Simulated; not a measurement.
# Ru3Tb3Ga9, PBE: a self-consistent calculation at fixed positions

Program: an electronic-structure code (development build), plane waves with its own PAW datasets. The cell is a known structure type with other elements put in, then strained and with its atoms displaced. It was generated, and needn't be a real material.

## Input

Lengths are in Å, energies in eV and positions fractional. Keys for the starting density, mixing and convergence are left out.

```yaml
crystal:
  lattice:
    - [6.363359, 0.068798, 0.238475]
    - [0.068798, 6.399266, 0.134987]
    - [0.238475, 0.134987, 6.500419]
  atoms:
    - { symbol: Ru, position: [0.012522, 0.498665, 0.487391] }
    - { symbol: Ru, position: [0.49344, 0.997667, 0.486961] }
    - { symbol: Ru, position: [0.498386, 0.490525, 0.992945] }
    - { symbol: Tb, position: [0.508914, 0.015575, 0.996131] }
    - { symbol: Tb, position: [0.983307, 0.489096, 0.00471] }
    - { symbol: Tb, position: [0.016582, 0.984573, 0.513869] }
    - { symbol: Ga, position: [0.001168, 0.000792, 0.983037] }
    - { symbol: Ga, position: [0.263283, 0.273074, 0.28957] }
    - { symbol: Ga, position: [0.712572, 0.292245, 0.311524] }
    - { symbol: Ga, position: [0.695653, 0.709102, 0.320709] }
    - { symbol: Ga, position: [0.280564, 0.708916, 0.293033] }
    - { symbol: Ga, position: [0.298087, 0.717914, 0.708566] }
    - { symbol: Ga, position: [0.724451, 0.729706, 0.703591] }
    - { symbol: Ga, position: [0.710707, 0.266972, 0.712787] }
    - { symbol: Ga, position: [0.269398, 0.294876, 0.715888] }
kpoints:
  mp_grid: { grid: [3, 3, 3], shift: [0.5, 0.0, 0.0] }
magnetization:
  spin_polarized: false
scf:
  occupations: { method: fermi_dirac }
  lower_state_search: "off"
hamiltonian:
  pseudopotentials: { kind: paw }
  xc: pbe
basis:
  ecutwfc: 420
```

## Result

- Free energy: -81506.2590 eV per cell, -5433.7506 eV per atom (its zero depends on the PAW datasets)
- Energy extrapolated to zero smearing: -81505.0693 eV per cell
- Valence electrons: 222
- k-points at the start of the run: 14
- Spin: not polarised

Electrons near each atom are the smooth valence density's integral over a sphere (radii in Å: Ru 1.40, Tb 1.40, Ga 1.40). The spheres may overlap, only waves up to 11 Å⁻¹ are summed, and the values aren't ionic charges.

| Atom | Electrons |
|---|---|
| Ru 1 | 15.29 |
| Ru 2 | 15.30 |
| Ru 3 | 15.07 |
| Tb 4 | 17.00 |
| Tb 5 | 16.96 |
| Tb 6 | 17.08 |
| Ga 7 | 11.86 |
| Ga 8 | 12.28 |
| Ga 9 | 12.20 |
| Ga 10 | 12.26 |
| Ga 11 | 12.28 |
| Ga 12 | 12.24 |
| Ga 13 | 12.27 |
| Ga 14 | 12.23 |
| Ga 15 | 12.17 |

Long-wave Fourier components of the smooth valence density, as its integral over the cell times exp(-iG·r), in electrons:

| h k l | d, Å | Re | Im |
|---|---|---|---|
| 0 0 1 | 6.483 | -13.0 | 2.30 |
| 0 1 0 | 6.394 | -5.03 | -2.03 |
| 1 0 0 | 6.349 | -5.56 | -1.64 |
| 1 0 1 | 4.712 | -13.2 | 2.87 |
| 0 1 1 | 4.648 | -12.2 | -2.22 |
| 1 1 0 | 4.550 | -13.1 | -1.08 |
| 1 -1 0 | 4.463 | -12.7 | 0.64 |
| 0 1 -1 | 4.463 | -10.9 | -11.1 |
| 1 0 -1 | 4.378 | -9.40 | 0.87 |
| 1 1 1 | 3.876 | -0.53 | 6.00 |
| 1 -1 1 | 3.716 | 0.91 | 4.04 |
| 1 -1 -1 | 3.637 | 4.38 | -4.78 |
| 1 1 -1 | 3.589 | 7.76 | -1.66 |
| 0 0 2 | 3.241 | 14.3 | 9.25 |

This state isn't known to be the ground state.
